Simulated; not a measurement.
# Te4W, PBE: a self-consistent calculation at fixed positions

Program: an electronic-structure code (development build), plane waves with its own PAW datasets. The cell is a known structure type with other elements put in, at an estimated volume. It was generated, and needn't be a real material.

## Input

Lengths are in Å, energies in eV and positions fractional. Keys for the starting density, mixing and convergence are left out.

```yaml
crystal:
  lattice:
    - [0.0, 0.0, 4.845692]
    - [3.907376, -3.907376, 2.422846]
    - [3.907376, 3.907376, -2.422846]
  atoms:
    - { symbol: Te, position: [0.4, 0.8, 0.6] }
    - { symbol: Te, position: [0.2, 0.4, 0.8] }
    - { symbol: Te, position: [0.6, 0.2, 0.4] }
    - { symbol: Te, position: [0.8, 0.6, 0.2] }
    - { symbol: W, position: [0.0, 0.0, 0.0] }
kpoints:
  mp_grid: { grid: [5, 3, 3], shift: [0.0, 0.0, 0.0] }
magnetization:
  spin_polarized: false
scf:
  occupations: { method: gaussian, width: 0.0113 }
  lower_state_search: "off"
hamiltonian:
  pseudopotentials: { kind: paw }
  xc: pbe
basis:
  ecutwfc: 420
```

## Result

- Free energy: -38298.9813 eV per cell, -7659.7963 eV per atom (its zero depends on the PAW datasets)
- Energy extrapolated to zero smearing: -38298.9813 eV per cell
- Valence electrons: 78
- k-points at the start of the run: 23
- Spin: not polarised

Electrons near each atom are the smooth valence density's integral over a sphere (radii in Å: Te 1.40, W 1.40). The spheres may overlap, only waves up to 11 Å⁻¹ are summed, and the values aren't ionic charges.

| Atom | Electrons |
|---|---|
| Te 1 | 13.88 |
| Te 2 | 13.88 |
| Te 3 | 13.88 |
| Te 4 | 13.88 |
| W 5 | 11.74 |

Long-wave Fourier components of the smooth valence density, as its integral over the cell times exp(-iG·r), in electrons:

| h k l | d, Å | Re | Im |
|---|---|---|---|
| 0 0 1 | 5.526 | -2.05 | 0.00 |
| 0 1 0 | 5.526 | -2.04 | 0.00 |
| 1 1 -1 | 4.118 | -2.11 | 0.00 |
| 1 0 0 | 4.118 | -2.13 | 0.00 |
| 1 0 -1 | 4.118 | -2.12 | 0.00 |
| 1 1 0 | 4.118 | -2.12 | 0.00 |
| 0 1 1 | 3.907 | -2.07 | 0.00 |
| 0 1 -1 | 3.907 | -2.07 | 0.00 |
| 1 0 -2 | 2.834 | -2.17 | 0.00 |
| 1 1 -2 | 2.834 | 42.1 | 0.00 |
| 1 0 1 | 2.834 | 42.1 | 0.00 |
| 1 1 1 | 2.834 | -2.19 | 0.00 |
| 1 2 0 | 2.834 | 42.1 | 0.00 |
| 1 2 -1 | 2.834 | -2.17 | 0.00 |

This state isn't known to be the ground state.
